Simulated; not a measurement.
# PdK11F12, PBE +U: a self-consistent calculation at fixed positions

Program: an electronic-structure code (development build), plane waves with its own PAW datasets. The cell is a crystal's, with a point defect. It was generated, and needn't be a real material.

## Input

Lengths are in Å, energies in eV and positions fractional. Keys for the starting density, mixing and convergence are left out.

```yaml
crystal:
  lattice:
    - [0.0, 5.34428019, 5.34428019]
    - [5.34428019, 0.0, 5.34428019]
    - [8.01642028, 8.01642028, 0.0]
  atoms:
    - { symbol: Pd, position: [0.0, 0.0, 0.0], spin: 2.0 }
    - { symbol: K, position: [0.0, 0.0, 0.333333333] }
    - { symbol: K, position: [0.0, 0.0, 0.666666667] }
    - { symbol: K, position: [0.0, 0.5, 0.0] }
    - { symbol: K, position: [0.0, 0.5, 0.333333333] }
    - { symbol: K, position: [0.0, 0.5, 0.666666667] }
    - { symbol: K, position: [0.5, 0.0, 0.0] }
    - { symbol: K, position: [0.5, 0.0, 0.333333333] }
    - { symbol: K, position: [0.5, 0.0, 0.666666667] }
    - { symbol: K, position: [0.5, 0.5, 0.0] }
    - { symbol: K, position: [0.5, 0.5, 0.333333333] }
    - { symbol: K, position: [0.5, 0.5, 0.666666667] }
    - { symbol: F, position: [0.25, 0.25, 0.166666667] }
    - { symbol: F, position: [0.25, 0.25, 0.5] }
    - { symbol: F, position: [0.252513272, 0.252513272, 0.831657819] }
    - { symbol: F, position: [0.252513272, 0.747486728, 0.168342181] }
    - { symbol: F, position: [0.25, 0.75, 0.5] }
    - { symbol: F, position: [0.252513272, 0.747486728, 0.831657819] }
    - { symbol: F, position: [0.747486728, 0.252513272, 0.168342181] }
    - { symbol: F, position: [0.75, 0.25, 0.5] }
    - { symbol: F, position: [0.747486728, 0.252513272, 0.831657819] }
    - { symbol: F, position: [0.747486728, 0.747486728, 0.168342181] }
    - { symbol: F, position: [0.75, 0.75, 0.5] }
    - { symbol: F, position: [0.75, 0.75, 0.833333333] }
kpoints:
  mp_grid: { grid: [3, 3, 2], shift: [0.5, 0.5, 0.0] }
magnetization:
  spin_polarized: true
scf:
  occupations: { method: fermi_dirac, width: 0.0173 }
hamiltonian:
  pseudopotentials: { kind: paw }
  xc: pbe
  hubbard:
    projectors: all-electron-ortho-atomic
    sites: [{ species: Pd, l: d, u_eff: 3.45 }]
basis:
  ecutwfc: 420
total_charge: 1
```

## Result

- Free energy: -33617.3629 eV per cell, -1400.7235 eV per atom (its zero depends on the PAW datasets)
- Energy extrapolated to zero smearing: -33617.3628 eV per cell
- Valence electrons: 200
- k-points at the start of the run: 8
- Spin: collinear
- Total spin moment of the cell: about 2.0 μB

Electrons near each atom are the smooth valence density's integral over a sphere (radii in Å: Pd 1.40, K 1.40, F 0.96). The spheres may overlap, only waves up to 11 Å⁻¹ are summed, and the values aren't ionic charges. The spin moments are the program's own, from other spheres that don't overlap.

| Atom | Electrons | Spin moment, μB |
|---|---|---|
| Pd 1 | 16.39 | 1.32 |
| K 2 | 7.87 | 0.00 |
| K 3 | 7.87 | 0.00 |
| K 4 | 7.87 | 0.00 |
| K 5 | 7.87 | 0.00 |
| K 6 | 7.87 | 0.00 |
| K 7 | 7.87 | 0.00 |
| K 8 | 7.87 | 0.00 |
| K 9 | 7.87 | 0.00 |
| K 10 | 7.87 | 0.00 |
| K 11 | 7.87 | 0.00 |
| K 12 | 7.87 | 0.00 |
| F 13 | 6.68 | 0.00 |
| F 14 | 6.68 | 0.01 |
| F 15 | 6.63 | 0.10 |
| F 16 | 6.63 | 0.10 |
| F 17 | 6.68 | 0.01 |
| F 18 | 6.63 | 0.10 |
| F 19 | 6.63 | 0.10 |
| F 20 | 6.68 | 0.01 |
| F 21 | 6.63 | 0.10 |
| F 22 | 6.63 | 0.10 |
| F 23 | 6.68 | 0.01 |
| F 24 | 6.68 | 0.00 |

Eigenvalues of the Hubbard occupation matrices (spin up; spin down):

- Pd 1 4d: 0.99 0.99 0.99 0.99 0.99; 0.33 0.34 1.00 1.00 1.00

Long-wave Fourier components of the smooth valence density, as its integral over the cell times exp(-iG·r), in electrons:

| h k l | d, Å | Re | Im |
|---|---|---|---|
| 0 0 1 | 9.257 | 8.05 | 0.00 |
| 1 1 1 | 6.545 | 7.76 | 0.00 |
| 0 1 0 | 6.171 | 7.62 | 0.00 |
| 1 0 0 | 6.171 | 7.62 | 0.00 |
| 0 1 1 | 6.171 | 7.83 | 0.00 |
| 1 0 1 | 6.171 | 7.83 | 0.00 |
| 1 1 0 | 5.344 | 7.78 | 0.00 |
| 1 1 2 | 5.344 | 7.49 | 0.00 |
| 0 0 2 | 4.628 | 7.24 | 0.00 |
| 0 1 -1 | 4.490 | 7.41 | 0.00 |
| 1 0 -1 | 4.490 | 7.41 | 0.00 |
| 0 1 2 | 4.490 | 7.61 | 0.00 |
| 1 0 2 | 4.490 | 7.61 | 0.00 |
| 1 -1 0 | 3.779 | 7.31 | 0.00 |

This state isn't known to be the ground state.
